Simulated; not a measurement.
# Ir6Sn5B2, PBE: a self-consistent calculation at fixed positions

Program: an electronic-structure code (development build), plane waves with its own PAW datasets. The cell is disordered. It was generated, and needn't be a real material.

## Input

Lengths are in Å, energies in eV and positions fractional. Keys for the starting density, mixing and convergence are left out.

```yaml
crystal:
  lattice:
    - [5.238714, -0.185623, 0.665574]
    - [0.387775, 6.761577, -0.079667]
    - [-0.659938, 1.038376, 6.283541]
  atoms:
    - { symbol: Ir, position: [0.659796, 0.583257, 0.344692] }
    - { symbol: Ir, position: [0.205791, 0.794748, 0.478048] }
    - { symbol: Ir, position: [0.117978, 0.420932, 0.687609] }
    - { symbol: Ir, position: [0.841652, 0.945553, 0.169988] }
    - { symbol: Ir, position: [0.218042, 0.19809, 0.355466] }
    - { symbol: Ir, position: [0.862435, 0.350646, 0.06715] }
    - { symbol: Sn, position: [0.386379, 0.560526, 0.992821] }
    - { symbol: Sn, position: [0.036875, 0.021736, 0.771165] }
    - { symbol: Sn, position: [0.713613, 0.183182, 0.466542] }
    - { symbol: Sn, position: [0.515919, 0.109529, 0.864748] }
    - { symbol: Sn, position: [0.655626, 0.788256, 0.680021] }
    - { symbol: B, position: [0.597642, 0.439758, 0.707823] }
    - { symbol: B, position: [0.941373, 0.69398, 0.958038] }
kpoints:
  mp_grid: { grid: [4, 3, 3], shift: [0.0, 0.5, 0.5] }
magnetization:
  spin_polarized: false
scf:
  occupations: { method: fermi_dirac }
  lower_state_search: "off"
hamiltonian:
  pseudopotentials: { kind: paw }
  xc: pbe
basis:
  ecutwfc: 420
```

## Result

- Free energy: -102033.2366 eV per cell, -7848.7105 eV per atom (its zero depends on the PAW datasets)
- Energy extrapolated to zero smearing: -102033.0488 eV per cell
- Valence electrons: 178
- k-points at the start of the run: 19
- Spin: not polarised

Electrons near each atom are the smooth valence density's integral over a sphere (radii in Å: Ir 1.40, Sn 1.40, B 1.15). The spheres may overlap, only waves up to 11 Å⁻¹ are summed, and the values aren't ionic charges.

| Atom | Electrons |
|---|---|
| Ir 1 | 15.86 |
| Ir 2 | 15.80 |
| Ir 3 | 15.86 |
| Ir 4 | 15.93 |
| Ir 5 | 15.82 |
| Ir 6 | 15.95 |
| Sn 7 | 12.38 |
| Sn 8 | 12.63 |
| Sn 9 | 12.62 |
| Sn 10 | 12.55 |
| Sn 11 | 12.66 |
| B 12 | 2.67 |
| B 13 | 2.57 |

Long-wave Fourier components of the smooth valence density, as its integral over the cell times exp(-iG·r), in electrons:

| h k l | d, Å | Re | Im |
|---|---|---|---|
| 0 1 0 | 6.701 | 2.86 | -9.28 |
| 0 0 1 | 6.335 | -10.8 | 1.36 |
| 1 0 0 | 5.283 | 8.89 | 11.2 |
| 0 1 1 | 4.976 | -7.46 | -4.81 |
| 0 1 -1 | 4.304 | -2.86 | -9.75 |
| 1 1 0 | 4.186 | 6.96 | -5.54 |
| 1 -1 0 | 4.112 | 10.5 | 14.7 |
| 1 0 1 | 4.083 | 13.4 | 10.2 |
| 1 0 -1 | 4.032 | -13.5 | 13.1 |
| 1 1 1 | 3.665 | -6.28 | -3.67 |
| 1 -1 -1 | 3.580 | 8.36 | 19.6 |
| 0 2 0 | 3.350 | 1.55 | -3.28 |
| 1 1 -1 | 3.341 | 11.5 | 19.3 |
| 1 -1 1 | 3.332 | -10.4 | -1.88 |

This state isn't known to be the ground state.
